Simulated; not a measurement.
# Zn2FeCuS4, PBE +U with spin-orbit coupling: a self-consistent calculation at fixed positions

Program: an electronic-structure code (development build), plane waves with its own PAW datasets. The cell is a known structure type with other elements put in, at an estimated volume. It was generated, and needn't be a real material.

## Input

Lengths are in Å, energies in eV and positions fractional. Keys for the starting density, mixing and convergence are left out.

```yaml
crystal:
  lattice:
    - [0.0, 5.272758, 0.0]
    - [5.272758, 0.0, 0.0]
    - [2.636379, 2.636379, -5.204963]
  atoms:
    - { symbol: Zn, position: [0.75, 0.25, 0.5] }
    - { symbol: Zn, position: [0.25, 0.75, 0.5] }
    - { symbol: Fe, position: [0.0, 0.0, 0.0], spin: 4, spin_axis: [0.41177, 0.41177, -0.81295] }
    - { symbol: Cu, position: [0.5, 0.5, 0.0], spin: 1, spin_axis: [0.41177, 0.41177, -0.81295] }
    - { symbol: S, position: [0.62745, 0.62745, 0.25288] }
    - { symbol: S, position: [0.37255, 0.88033, 0.74712] }
    - { symbol: S, position: [0.11967, 0.11967, 0.25288] }
    - { symbol: S, position: [0.88033, 0.37255, 0.74712] }
kpoints:
  mp_grid: { grid: [4, 4, 4], shift: [0.0, 0.0, 0.0] }
magnetization:
  noncollinear: true
  spin_orbit: true
scf:
  occupations: { method: fermi_dirac, width: 0.068 }
hamiltonian:
  pseudopotentials: { kind: paw_fr }
  xc: pbe
  hubbard:
    projectors: all-electron-ortho-atomic
    sites:
      - { species: Cu, l: d, u: 5.03, j: 0.7 }
      - { species: Fe, l: d, u: 1.97, j: 0.69 }
basis:
  ecutwfc: 420
```

## Result

- Free energy: -21355.5277 eV per cell, -2669.4410 eV per atom (its zero depends on the PAW datasets)
- Energy extrapolated to zero smearing: -21355.5184 eV per cell
- Valence electrons: 83
- k-points at the start of the run: 36
- Spin: spinor wavefunctions
- Total spin moment of the cell: about (0.0, 0.0, -4.8) μB

Electrons near each atom are the smooth valence density's integral over a sphere (radii in Å: Zn 1.40, Fe 1.40, Cu 1.40, S 1.32). The spheres may overlap, only waves up to 11 Å⁻¹ are summed, and the values aren't ionic charges. The spin moments are the program's own, under a smooth weight round each atom that overlaps its neighbours', so an atom can show some of a neighbour's spin and they needn't add up to the total.

| Atom | Electrons | Spin moment (x, y, z), μB |
|---|---|---|
| Zn 1 | 11.75 | 0.00, 0.00, -0.07 |
| Zn 2 | 11.75 | 0.00, 0.00, -0.07 |
| Fe 3 | 15.71 | 0.02, 0.02, -3.41 |
| Cu 4 | 18.82 | 0.00, 0.00, -0.13 |
| S 5 | 5.54 | 0.00, 0.00, -0.19 |
| S 6 | 5.54 | 0.00, 0.00, -0.19 |
| S 7 | 5.54 | 0.00, 0.00, -0.19 |
| S 8 | 5.54 | 0.00, 0.00, -0.19 |

Eigenvalues of the Hubbard occupation matrices (spin and orbital together):

- Fe 3 3d: 0.17 0.17 0.32 0.34 0.35 0.99 0.99 0.99 0.99 0.99
- Cu 4 3d: 0.96 0.97 0.98 0.98 0.99 0.99 0.99 0.99 0.99 0.99

Long-wave Fourier components of the smooth valence density, as its integral over the cell times exp(-iG·r), in electrons:

| h k l | d, Å | Re | Im |
|---|---|---|---|
| 0 0 1 | 5.205 | 10.0 | 0.00 |
| 0 1 0 | 4.704 | -3.00 | 0.00 |
| 0 1 1 | 4.704 | -3.00 | 0.00 |
| 1 0 0 | 4.704 | -3.00 | 0.00 |
| 1 0 1 | 4.704 | -3.00 | 0.00 |
| 1 1 1 | 3.728 | 9.78 | 0.00 |
| 1 -1 0 | 3.728 | 9.78 | 0.00 |
| 1 1 0 | 3.031 | 42.9 | -10.8 |
| 1 1 2 | 3.031 | 42.9 | 10.8 |
| 1 -1 1 | 3.031 | 42.9 | -10.8 |
| 1 -1 -1 | 3.031 | 42.9 | 10.8 |
| 0 1 2 | 2.899 | -3.53 | 0.00 |
| 0 1 -1 | 2.899 | -3.53 | 0.00 |
| 1 0 2 | 2.899 | -3.53 | 0.00 |

This state isn't known to be the ground state.
